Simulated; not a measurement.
# Pd4Ge4, PBE: a self-consistent calculation at fixed positions

Program: an electronic-structure code (development build), plane waves with its own PAW datasets. The cell is strained, with displaced atoms. It was generated, and needn't be a real material.

## Input

Lengths are in Å, energies in eV and positions fractional. Keys for the starting density, mixing and convergence are left out.

```yaml
crystal:
  lattice:
    - [6.262974, -0.216364, -0.108501]
    - [-0.199875, 5.78558, 0.141742]
    - [-0.060344, 0.085335, 3.541834]
  atoms:
    - { symbol: Pd, position: [0.216921, 0.025389, 0.228429] }
    - { symbol: Pd, position: [0.838305, 0.939208, 0.756682] }
    - { symbol: Pd, position: [0.677469, 0.490241, 0.77848] }
    - { symbol: Pd, position: [0.323743, 0.518347, 0.18992] }
    - { symbol: Ge, position: [0.55821, 0.206178, 0.245358] }
    - { symbol: Ge, position: [0.38084, 0.800192, 0.813718] }
    - { symbol: Ge, position: [0.055277, 0.322316, 0.730621] }
    - { symbol: Ge, position: [0.945999, 0.687082, 0.213848] }
kpoints:
  mp_grid: { grid: [3, 3, 5], shift: [0.0, 0.5, 0.0] }
magnetization:
  spin_polarized: false
scf:
  occupations: { method: methfessel_paxton, width: 0.0727 }
  lower_state_search: "off"
hamiltonian:
  pseudopotentials: { kind: paw }
  xc: pbe
basis:
  ecutwfc: 420
```

## Result

- Free energy: -45072.0694 eV per cell, -5634.0087 eV per atom (its zero depends on the PAW datasets)
- Energy extrapolated to zero smearing: -45072.0694 eV per cell
- Valence electrons: 128
- k-points at the start of the run: 23
- Spin: not polarised

Electrons near each atom are the smooth valence density's integral over a sphere (radii in Å: Pd 1.40, Ge 1.40). The spheres may overlap, only waves up to 11 Å⁻¹ are summed, and the values aren't ionic charges.

| Atom | Electrons |
|---|---|
| Pd 1 | 17.66 |
| Pd 2 | 17.48 |
| Pd 3 | 17.55 |
| Pd 4 | 17.84 |
| Ge 5 | 13.24 |
| Ge 6 | 13.54 |
| Ge 7 | 12.98 |
| Ge 8 | 13.29 |

Long-wave Fourier components of the smooth valence density, as its integral over the cell times exp(-iG·r), in electrons:

| h k l | d, Å | Re | Im |
|---|---|---|---|
| 1 0 0 | 6.249 | 0.24 | -6.14 |
| 0 1 0 | 5.771 | -4.19 | 4.41 |
| 1 -1 0 | 4.391 | 8.73 | -8.39 |
| 1 1 0 | 4.103 | 7.95 | 0.87 |
| 0 0 1 | 3.537 | 15.0 | 0.18 |
| 2 0 0 | 3.125 | -7.61 | 9.23 |
| 1 0 -1 | 3.121 | 21.7 | -11.0 |
| 0 1 1 | 3.081 | -8.26 | 4.99 |
| 1 0 1 | 3.037 | -29.9 | 1.77 |
| 0 1 -1 | 2.955 | 1.18 | 8.32 |
| 0 2 0 | 2.885 | 13.0 | 4.45 |
| 1 -1 -1 | 2.836 | 26.7 | -4.08 |
| 2 -1 0 | 2.829 | 26.5 | 12.7 |
| 1 1 1 | 2.696 | 29.8 | 3.23 |

This state isn't known to be the ground state.
